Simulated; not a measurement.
# Cu2Sc2O4, PBE +U: a self-consistent calculation at fixed positions

Program: an electronic-structure code (development build), plane waves with its own PAW datasets. The cell matches entry 4000159 of the Crystallography Open Database, at 1.038 times its volume per atom.

## Input

Lengths are in Å, energies in eV and positions fractional. Keys for the starting density, mixing and convergence are left out.

```yaml
crystal:
  lattice:
    - [3.25654869, 0.0, 0.0]
    - [-1.62827434, 2.82024973, 0.0]
    - [0.0, 0.0, 11.54938778]
  atoms:
    - { symbol: Cu, position: [0.3333, 0.6667, 0.25], spin: 1, spin_axis: [0.0, 0.0, 1.0] }
    - { symbol: Cu, position: [0.6666, 0.3333, 0.75], spin: 1, spin_axis: [0.0, 0.0, 1.0] }
    - { symbol: Sc, position: [0.0, 0.0, 0.0] }
    - { symbol: Sc, position: [0.0, 0.0, 0.5] }
    - { symbol: O, position: [0.3333, 0.6667, 0.08945] }
    - { symbol: O, position: [0.6666, 0.3333, 0.58945] }
    - { symbol: O, position: [0.3333, 0.6667, 0.41055] }
    - { symbol: O, position: [0.6667, 0.3334, 0.91055] }
kpoints:
  mp_grid: { grid: [6, 6, 2], shift: [0.0, 0.0, 0.5] }
magnetization:
  noncollinear: true
  spin_orbit: false
scf:
  occupations: { method: fermi_dirac, width: 0.0387 }
hamiltonian:
  pseudopotentials: { kind: paw }
  xc: pbe
  hubbard:
    projectors: all-electron-ortho-atomic
    sites: [{ species: Cu, l: d, u_eff: 6.97 }]
basis:
  ecutwfc: 420
```

## Result

- Free energy: -19799.0461 eV per cell, -2474.8808 eV per atom (its zero depends on the PAW datasets)
- Energy extrapolated to zero smearing: -19799.0461 eV per cell
- Valence electrons: 84
- k-points at the start of the run: 72
- Spin: spinor wavefunctions, with every site's spin moment under 0.01 μB

Electrons near each atom are the smooth valence density's integral over a sphere (radii in Å: Cu 1.40, Sc 1.40, O 0.95). The spheres may overlap, only waves up to 11 Å⁻¹ are summed, and the values aren't ionic charges.

| Atom | Electrons |
|---|---|
| Cu 1 | 18.94 |
| Cu 2 | 18.94 |
| Sc 3 | 9.86 |
| Sc 4 | 9.86 |
| O 5 | 5.74 |
| O 6 | 5.74 |
| O 7 | 5.74 |
| O 8 | 5.74 |

Eigenvalues of the Hubbard occupation matrices (spin and orbital together):

- Cu 1 3d: 0.91 0.91 1.00 1.00 1.00 1.00 1.00 1.00 1.00 1.00
- Cu 2 3d: 0.91 0.91 1.00 1.00 1.00 1.00 1.00 1.00 1.00 1.00

Long-wave Fourier components of the smooth valence density, as its integral over the cell times exp(-iG·r), in electrons:

| h k l | d, Å | Re | Im |
|---|---|---|---|
| 0 0 2 | 5.775 | -7.13 | 0.00 |
| 0 0 4 | 2.887 | 30.0 | 0.00 |
| 1 0 0 | 2.820 | -11.0 | -0.01 |
| 1 -1 0 | 2.820 | -11.0 | -0.01 |
| 0 1 0 | 2.820 | -11.0 | 0.00 |
| 1 0 1 | 2.740 | -32.0 | -0.01 |
| 1 0 -1 | 2.740 | 32.0 | 0.01 |
| 1 -1 1 | 2.740 | 32.0 | 0.01 |
| 1 -1 -1 | 2.740 | -32.0 | -0.01 |
| 0 1 1 | 2.740 | 32.0 | 0.00 |
| 0 1 -1 | 2.740 | -32.0 | 0.00 |
| 1 0 2 | 2.534 | 20.8 | 0.01 |
| 1 0 -2 | 2.534 | 20.8 | 0.00 |
| 1 -1 2 | 2.534 | 20.8 | 0.00 |

This state isn't known to be the ground state.
